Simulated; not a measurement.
# PbCu6O8, PBE +U: a self-consistent calculation at fixed positions

Program: an electronic-structure code (development build), plane waves with its own PAW datasets. The cell matches entry 9007698 of the Crystallography Open Database, at 1.038 times its volume per atom.

## Input

Lengths are in Å, energies in eV and positions fractional. Keys for the starting density, mixing and convergence are left out.

```yaml
crystal:
  lattice:
    - [0.0, 4.36519415, 4.36519415]
    - [4.36519415, 0.0, 4.36519415]
    - [4.36519415, 4.36519415, 0.0]
  atoms:
    - { symbol: Pb, position: [0.0, 0.0, 0.0] }
    - { symbol: Cu, position: [0.5, 0.0, 0.0] }
    - { symbol: Cu, position: [0.5, 0.0, 0.5] }
    - { symbol: Cu, position: [0.0, 0.5, 0.5] }
    - { symbol: Cu, position: [0.0, 0.5, 0.0] }
    - { symbol: Cu, position: [0.5, 0.5, 0.0] }
    - { symbol: Cu, position: [0.0, 0.0, 0.5] }
    - { symbol: O, position: [0.25, 0.25, 0.25] }
    - { symbol: O, position: [0.75, 0.75, 0.75] }
    - { symbol: O, position: [0.748, 0.252, 0.252] }
    - { symbol: O, position: [0.252, 0.748, 0.252] }
    - { symbol: O, position: [0.252, 0.748, 0.748] }
    - { symbol: O, position: [0.748, 0.252, 0.748] }
    - { symbol: O, position: [0.252, 0.252, 0.748] }
    - { symbol: O, position: [0.748, 0.748, 0.252] }
kpoints:
  mp_grid: { grid: [4, 4, 4], shift: [0.0, 0.0, 0.0] }
magnetization:
  spin_polarized: true
scf:
  occupations: { method: fermi_dirac }
hamiltonian:
  pseudopotentials: { kind: paw }
  xc: pbe
  hubbard: { projectors: atomic, sites: [{ species: Cu, l: d, u_eff: 6.56 }] }
total_charge: 2
basis:
  ecutwfc: 420
```

## Result

- Free energy: -56195.6081 eV per cell, -3746.3739 eV per atom (its zero depends on the PAW datasets)
- Energy extrapolated to zero smearing: -56195.4656 eV per cell
- Valence electrons: 174
- k-points at the start of the run: 8
- Spin: collinear, with every site's spin moment under 0.01 μB

Electrons near each atom are the smooth valence density's integral over a sphere (radii in Å: Pb 1.40, Cu 1.40, O 0.95). The spheres may overlap, only waves up to 11 Å⁻¹ are summed, and the values aren't ionic charges.

| Atom | Electrons |
|---|---|
| Pb 1 | 12.15 |
| Cu 2 | 18.33 |
| Cu 3 | 18.33 |
| Cu 4 | 18.33 |
| Cu 5 | 18.33 |
| Cu 6 | 18.33 |
| Cu 7 | 18.33 |
| O 8 | 5.48 |
| O 9 | 5.48 |
| O 10 | 5.50 |
| O 11 | 5.50 |
| O 12 | 5.50 |
| O 13 | 5.50 |
| O 14 | 5.50 |
| O 15 | 5.50 |

Long-wave Fourier components of the smooth valence density, as its integral over the cell times exp(-iG·r), in electrons:

| h k l | d, Å | Re | Im |
|---|---|---|---|
| 0 0 1 | 5.040 | 10.2 | 0.00 |
| 0 1 0 | 5.040 | 10.2 | 0.00 |
| 1 0 0 | 5.040 | 10.2 | 0.00 |
| 1 1 1 | 5.040 | 10.2 | 0.00 |
| 0 1 1 | 4.365 | -22.7 | 0.00 |
| 1 0 1 | 4.365 | -22.7 | 0.00 |
| 1 1 0 | 4.365 | -22.7 | 0.00 |
| 0 1 -1 | 3.087 | -21.6 | 0.00 |
| 1 0 -1 | 3.087 | -21.6 | 0.00 |
| 1 1 2 | 3.087 | -21.6 | 0.00 |
| 1 2 1 | 3.087 | -21.6 | 0.00 |
| 1 -1 0 | 3.087 | -21.6 | 0.00 |
| 2 1 1 | 3.087 | -21.6 | 0.00 |
| 0 1 2 | 2.632 | 6.51 | 0.00 |

This state isn't known to be the ground state.
